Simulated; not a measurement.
# MgAlAg2, RPBE: a self-consistent calculation at fixed positions

Program: an electronic-structure code (development build), plane waves with its own PAW datasets. The cell is a known structure type with other elements put in, then strained and with its atoms displaced. It was generated, and needn't be a real material.

## Input

Lengths are in Å, energies in eV and positions fractional. Keys for the starting density, mixing and convergence are left out.

```yaml
crystal:
  lattice:
    - [-0.13444, 3.308749, 3.196801]
    - [3.111995, -0.0299, 3.092261]
    - [3.268614, 3.360828, -0.186518]
  atoms:
    - { symbol: Mg, position: [0.02485, 0.955536, 0.010808] }
    - { symbol: Al, position: [0.509881, 0.540995, 0.476706] }
    - { symbol: Ag, position: [0.244507, 0.239455, 0.269622] }
    - { symbol: Ag, position: [0.734906, 0.70314, 0.787879] }
kpoints:
  mp_grid: { grid: [5, 5, 5], shift: [0.5, 0.5, 0.0] }
magnetization:
  spin_polarized: false
scf:
  occupations: { method: gaussian, width: 0.21 }
  lower_state_search: "off"
hamiltonian:
  pseudopotentials: { kind: paw }
  xc: rpbe
basis:
  ecutwfc: 420
```

## Result

- Free energy: -17664.4749 eV per cell, -4416.1187 eV per atom (its zero depends on the PAW datasets)
- Energy extrapolated to zero smearing: -17664.4634 eV per cell
- Valence electrons: 51
- k-points at the start of the run: 63
- Spin: not polarised

Electrons near each atom are the smooth valence density's integral over a sphere (radii in Å: Mg 1.40, Al 1.40, Ag 1.40). The spheres may overlap, only waves up to 11 Å⁻¹ are summed, and the values aren't ionic charges.

| Atom | Electrons |
|---|---|
| Mg 1 | 9.04 |
| Al 2 | 2.02 |
| Ag 3 | 18.15 |
| Ag 4 | 18.15 |

Long-wave Fourier components of the smooth valence density, as its integral over the cell times exp(-iG·r), in electrons:

| h k l | d, Å | Re | Im |
|---|---|---|---|
| 0 0 1 | 3.941 | 8.44 | -1.02 |
| 1 0 0 | 3.861 | 5.78 | -1.22 |
| 0 1 0 | 3.692 | 3.26 | 1.81 |
| 1 1 1 | 3.648 | 9.22 | 0.76 |
| 1 0 1 | 3.349 | -19.0 | 1.55 |
| 0 1 1 | 3.248 | -18.8 | 1.47 |
| 1 1 0 | 3.227 | -17.6 | -5.73 |
| 1 0 -1 | 2.399 | 26.3 | 4.44 |
| 0 1 -1 | 2.353 | 24.5 | 9.18 |
| 1 1 2 | 2.337 | 26.2 | -2.41 |
| 1 -1 0 | 2.326 | 25.4 | -4.93 |
| 2 1 1 | 2.296 | 25.5 | 1.90 |
| 1 2 1 | 2.193 | 23.4 | 6.45 |
| 1 0 2 | 2.041 | 4.33 | -1.25 |

This state isn't known to be the ground state.
